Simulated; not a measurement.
# Sb2P2O8, a composed functional: a self-consistent calculation at fixed positions

Program: an electronic-structure code (development build), plane waves with its own PAW datasets. The cell is a known structure type with other elements put in, at an estimated volume, with no exact symmetry. It was generated, and needn't be a real material.

## Input

Lengths are in Å, energies in eV and positions fractional. Keys for the starting density, mixing and convergence are left out.

```yaml
crystal:
  lattice:
    - [4.83317695, 0.09224608, 0.18571621]
    - [0.13345396, 7.00928941, -0.18490484]
    - [-0.33372682, -0.13238179, 4.49287026]
  atoms:
    - { symbol: Sb, position: [0.147488, 0.988975, 0.209132] }
    - { symbol: Sb, position: [0.878645, 0.493269, 0.808813] }
    - { symbol: P, position: [0.323697, 0.499292, 0.342888] }
    - { symbol: P, position: [0.755203, 0.000373, 0.694682] }
    - { symbol: O, position: [0.232412, 0.338397, 0.131224] }
    - { symbol: O, position: [0.792591, 0.819289, 0.854791] }
    - { symbol: O, position: [0.145628, 0.652359, 0.248742] }
    - { symbol: O, position: [0.918398, 0.151627, 0.748198] }
    - { symbol: O, position: [0.599466, 0.575153, 0.257263] }
    - { symbol: O, position: [0.406566, 0.103829, 0.747109] }
    - { symbol: O, position: [0.330825, 0.464553, 0.66994] }
    - { symbol: O, position: [0.709744, 0.904963, 0.346042] }
kpoints:
  mp_grid: { grid: [4, 3, 4], shift: [0.5, 0.0, 0.5] }
magnetization:
  spin_polarized: false
scf:
  occupations: { method: fermi_dirac, width: 0.0345 }
  lower_state_search: "off"
hamiltonian:
  pseudopotentials: { kind: paw }
  xc:
    exchange: { pbe: { weight: 1.0, kappa: 0.747, mu: 0.2297 } }
    correlation: pbe
basis:
  ecutwfc: 420
```

## Result

- Free energy: -19035.6673 eV per cell, -1586.3056 eV per atom (its zero depends on the PAW datasets)
- Energy extrapolated to zero smearing: -19035.6673 eV per cell
- Valence electrons: 88
- k-points at the start of the run: 24
- Spin: not polarised

Electrons near each atom are the smooth valence density's integral over a sphere (radii in Å: Sb 1.40, P 1.39, O 0.95). The spheres may overlap, only waves up to 11 Å⁻¹ are summed, and the values aren't ionic charges.

| Atom | Electrons |
|---|---|
| Sb 1 | 12.62 |
| Sb 2 | 12.61 |
| P 3 | 10.95 |
| P 4 | 9.53 |
| O 5 | 5.91 |
| O 6 | 5.92 |
| O 7 | 6.03 |
| O 8 | 6.10 |
| O 9 | 5.86 |
| O 10 | 5.56 |
| O 11 | 5.90 |
| O 12 | 5.70 |

Long-wave Fourier components of the smooth valence density, as the integral over the cell of the density times exp(-iG·r), in electrons:

| h k l | d, Å | Re | Im |
|---|---|---|---|
| 0 1 0 | 6.997 | -2.01 | 1.77 |
| 1 0 0 | 4.832 | 11.0 | -2.13 |
| 0 0 1 | 4.497 | 5.23 | 0.38 |
| 1 1 0 | 4.043 | -6.96 | 1.59 |
| 1 -1 0 | 3.912 | 12.1 | 0.81 |
| 0 1 -1 | 3.883 | -12.4 | 3.78 |
| 0 1 1 | 3.691 | 10.2 | -6.05 |
| 0 2 0 | 3.499 | 25.3 | -1.04 |
| 1 0 -1 | 3.349 | 24.4 | -2.78 |
| 1 0 1 | 3.237 | -9.21 | 1.73 |
| 1 1 -1 | 3.102 | -3.67 | 5.70 |
| 1 -1 1 | 2.957 | -0.11 | -16.5 |
| 1 -1 -1 | 2.947 | 2.14 | 3.05 |
| 1 1 1 | 2.919 | -5.61 | -16.5 |

This state isn't known to be the ground state.
